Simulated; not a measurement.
# Ge2Fe4O8, PBE +U: a self-consistent calculation at fixed positions

Program: an electronic-structure code (development build), plane waves with its own PAW datasets. The cell matches entry 9009520 of the Crystallography Open Database, at 1.035 times its volume per atom.

## Input

Lengths are in Å, energies in eV and positions fractional. Keys for the starting density, mixing and convergence are left out.

```yaml
crystal:
  lattice:
    - [0.0, 4.25523678, 4.25523678]
    - [4.25523678, 0.0, 4.25523678]
    - [4.25523678, 4.25523678, 0.0]
  atoms:
    - { symbol: Ge, position: [0.125, 0.125, 0.125] }
    - { symbol: Ge, position: [0.875, 0.875, 0.875] }
    - { symbol: Fe, position: [0.5, 0.5, 0.5], spin: 4.0 }
    - { symbol: Fe, position: [0.0, 0.5, 0.5], spin: 4.0 }
    - { symbol: Fe, position: [0.5, 0.5, 0.0], spin: 4.0 }
    - { symbol: Fe, position: [0.5, 0.0, 0.5], spin: -4.0 }
    - { symbol: O, position: [0.2466, 0.2466, 0.2466] }
    - { symbol: O, position: [0.2398, 0.7534, 0.7534] }
    - { symbol: O, position: [0.2466, 0.2466, 0.7602] }
    - { symbol: O, position: [0.7534, 0.2398, 0.7534] }
    - { symbol: O, position: [0.7602, 0.2466, 0.2466] }
    - { symbol: O, position: [0.7534, 0.7534, 0.7534] }
    - { symbol: O, position: [0.2466, 0.7602, 0.2466] }
    - { symbol: O, position: [0.7534, 0.7534, 0.2398] }
kpoints:
  mp_grid: { grid: [4, 4, 4], shift: [0.0, 0.0, 0.0] }
magnetization:
  spin_polarized: true
scf:
  occupations: { method: fermi_dirac }
hamiltonian:
  pseudopotentials: { kind: paw }
  xc: pbe
  hubbard:
    projectors: atomic
    sites:
      - { species: Fe, l: d, u_eff: 2.55 }
      - { species: O, l: p, u_eff: 1.45 }
basis:
  ecutwfc: 420
```

## Result

- Free energy: -31043.1532 eV per cell, -2217.3681 eV per atom (its zero depends on the PAW datasets)
- Energy extrapolated to zero smearing: -31043.1527 eV per cell
- Valence electrons: 140
- k-points at the start of the run: 36 (the crystal's symmetry wasn't imposed)
- Spin: collinear
- Total spin moment of the cell: about 8.0 μB

Electrons near each atom are the smooth valence density's integral over a sphere (radii in Å: Ge 1.40, Fe 1.40, O 0.95). The spheres may overlap, only waves up to 11 Å⁻¹ are summed, and the values aren't ionic charges. The spin moments are the program's own, from other spheres that don't overlap.

| Atom | Electrons | Spin moment, μB |
|---|---|---|
| Ge 1 | 14.56 | 0.01 |
| Ge 2 | 14.56 | 0.01 |
| Fe 3 | 15.31 | 3.46 |
| Fe 4 | 15.31 | 3.46 |
| Fe 5 | 15.31 | 3.46 |
| Fe 6 | 15.31 | -3.45 |
| O 7 | 5.75 | 0.03 |
| O 8 | 5.75 | 0.03 |
| O 9 | 5.75 | 0.03 |
| O 10 | 5.75 | 0.10 |
| O 11 | 5.75 | 0.03 |
| O 12 | 5.75 | 0.03 |
| O 13 | 5.75 | 0.10 |
| O 14 | 5.75 | 0.03 |

Long-wave Fourier components of the smooth valence density, as its integral over the cell times exp(-iG·r), in electrons:

| h k l | d, Å | Re | Im |
|---|---|---|---|
| 0 0 1 | 4.913 | -9.59 | 0.00 |
| 0 1 0 | 4.913 | -9.60 | 0.00 |
| 1 0 0 | 4.913 | -9.59 | 0.00 |
| 1 1 1 | 4.913 | 9.59 | 0.00 |
| 0 1 1 | 4.255 | 0.02 | 0.00 |
| 1 0 1 | 4.255 | -0.02 | 0.00 |
| 1 1 0 | 4.255 | 0.02 | 0.00 |
| 0 1 -1 | 3.009 | 19.1 | 0.00 |
| 1 0 -1 | 3.009 | 19.1 | 0.00 |
| 1 1 2 | 3.009 | -19.1 | 0.00 |
| 1 2 1 | 3.009 | -19.1 | 0.00 |
| 1 -1 0 | 3.009 | 19.1 | 0.00 |
| 2 1 1 | 3.009 | -19.1 | 0.00 |
| 0 1 2 | 2.566 | -33.1 | 0.00 |

This state isn't known to be the ground state.
